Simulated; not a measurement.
# As2EuMn2, a composed functional: a self-consistent calculation at fixed positions

Program: an electronic-structure code (development build), plane waves with its own PAW datasets. The cell matches entry 1525184 of the Crystallography Open Database, at 0.972 times its volume per atom.

## Input

Lengths are in Å, energies in eV and positions fractional. Keys for the starting density, mixing and convergence are left out.

```yaml
crystal:
  lattice:
    - [4.24599457, 0.0, 0.0]
    - [-2.12299728, 3.67713826, 0.0]
    - [0.0, 0.0, 7.1558924]
  atoms:
    - { symbol: As, position: [0.3333, 0.6667, 0.26] }
    - { symbol: As, position: [0.6667, 0.3333, 0.74] }
    - { symbol: Eu, position: [0.0, 0.0, 0.0], spin: 7.0 }
    - { symbol: Mn, position: [0.3333, 0.6667, 0.62], spin: 4.5 }
    - { symbol: Mn, position: [0.6667, 0.3333, 0.38], spin: 4.5 }
kpoints:
  mp_grid: { grid: [3, 3, 2], shift: [0, 0, 0] }
magnetization:
  spin_polarized: true
scf:
  occupations: { method: fermi_dirac }
hamiltonian:
  pseudopotentials: { kind: paw }
  xc: { exchange: pbesol, correlation: pbesol, exx: { coeff: 0.142 } }
basis:
  ecutwfc: 420
```

## Result

The hybrid ran on the mesh above. Its free energy and density were then corrected to a 5×5×3 mesh, by adding the change that a PBEsol run showed between the two meshes.

- Free energy: -26072.0610 eV per cell, -5214.4122 eV per atom (its zero depends on the PAW datasets)
- Valence electrons: 77
- Spin: collinear
- Total spin moment of the cell: about 7.0 μB

Electrons near each atom are the smooth valence density's integral over a sphere (radii in Å: As 1.40, Eu 1.40, Mn 1.40). The spheres may overlap, only waves up to 11 Å⁻¹ are summed, and the values aren't ionic charges. The spin moments are the program's own, from other spheres that don't overlap.

| Atom | Electrons | Spin moment, μB |
|---|---|---|
| As 1 | 14.31 | -0.03 |
| As 2 | 14.31 | -0.02 |
| Eu 3 | 14.86 | 6.84 |
| Mn 4 | 14.09 | 4.10 |
| Mn 5 | 14.09 | -4.10 |

Long-wave Fourier components of the smooth valence density, as its integral over the cell times exp(-iG·r), in electrons:

| h k l | d, Å | Re | Im |
|---|---|---|---|
| 0 0 1 | 7.156 | -6.91 | -0.02 |
| 1 -1 0 | 3.677 | -11.5 | -0.01 |
| 0 1 0 | 3.677 | -11.5 | 0.00 |
| 1 0 0 | 3.677 | -11.5 | 0.00 |
| 0 0 2 | 3.578 | -9.68 | -0.01 |
| 1 -1 1 | 3.271 | 24.7 | -0.01 |
| 1 -1 -1 | 3.271 | 13.4 | 0.00 |
| 0 1 1 | 3.271 | 24.7 | -0.01 |
| 0 1 -1 | 3.271 | 13.4 | 0.00 |
| 1 0 1 | 3.271 | 13.4 | 0.00 |
| 1 0 -1 | 3.271 | 24.7 | 0.01 |
| 1 -1 2 | 2.564 | 30.9 | 0.00 |
| 1 -1 -2 | 2.564 | 2.62 | 0.01 |
| 0 1 2 | 2.564 | 30.9 | 0.00 |

This state isn't known to be the ground state.
